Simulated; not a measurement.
# ErFeAl, LDA: a self-consistent calculation at fixed positions

Program: an electronic-structure code (development build), plane waves with its own PAW datasets. The cell is a known structure type with other elements put in, at an estimated volume. It was generated, and needn't be a real material.

## Input

Lengths are in Å, energies in eV and positions fractional. Keys for the starting density, mixing and convergence are left out.

```yaml
crystal:
  lattice:
    - [0.0, 2.9096434, 2.9096434]
    - [2.9096434, 0.0, 2.9096434]
    - [2.9096434, 2.9096434, 0.0]
  atoms:
    - { symbol: Er, position: [0.5, 0.5, 0.5] }
    - { symbol: Fe, position: [0.25, 0.25, 0.25] }
    - { symbol: Al, position: [0.0, 0.0, 0.0] }
kpoints:
  mp_grid: { grid: [5, 5, 5], shift: [0.0, 0.0, 0.0] }
magnetization:
  spin_polarized: false
scf:
  occupations: { method: fermi_dirac }
  lower_state_search: "off"
hamiltonian:
  pseudopotentials: { kind: paw }
  xc: lda
basis:
  ecutwfc: 420
```

## Result

- Free energy: -16794.4151 eV per cell, -5598.1384 eV per atom (its zero depends on the PAW datasets)
- Energy extrapolated to zero smearing: -16794.1491 eV per cell
- Valence electrons: 41
- k-points at the start of the run: 10
- Spin: not polarised

Electrons near each atom are the smooth valence density's integral over a sphere (radii in Å: Er 1.40, Fe 1.40, Al 1.40). The spheres may overlap, only waves up to 11 Å⁻¹ are summed, and the values aren't ionic charges.

| Atom | Electrons |
|---|---|
| Er 1 | 20.48 |
| Fe 2 | 16.21 |
| Al 3 | 2.42 |

Long-wave Fourier components of the smooth valence density, as the integral over the cell of the density times exp(-iG·r), in electrons:

| h k l | d, Å | Re | Im |
|---|---|---|---|
| 0 0 1 | 3.360 | -14.8 | -12.2 |
| 0 1 0 | 3.360 | -14.8 | -12.2 |
| 1 0 0 | 3.360 | -14.8 | -12.2 |
| 1 1 1 | 3.360 | -14.8 | 12.2 |
| 0 1 1 | 2.910 | 3.39 | 0.00 |
| 1 0 1 | 2.910 | 3.39 | 0.00 |
| 1 1 0 | 2.910 | 3.39 | 0.00 |
| 0 1 -1 | 2.057 | 19.0 | 0.00 |
| 1 0 -1 | 2.057 | 19.0 | 0.00 |
| 1 1 2 | 2.057 | 19.0 | 0.00 |
| 1 2 1 | 2.057 | 19.0 | 0.00 |
| 1 -1 0 | 2.057 | 19.0 | 0.00 |
| 2 1 1 | 2.057 | 19.0 | 0.00 |
| 0 1 2 | 1.755 | -8.78 | 7.21 |

This state isn't known to be the ground state. Spin polarisation was switched off, and a magnetic state may lie much lower.
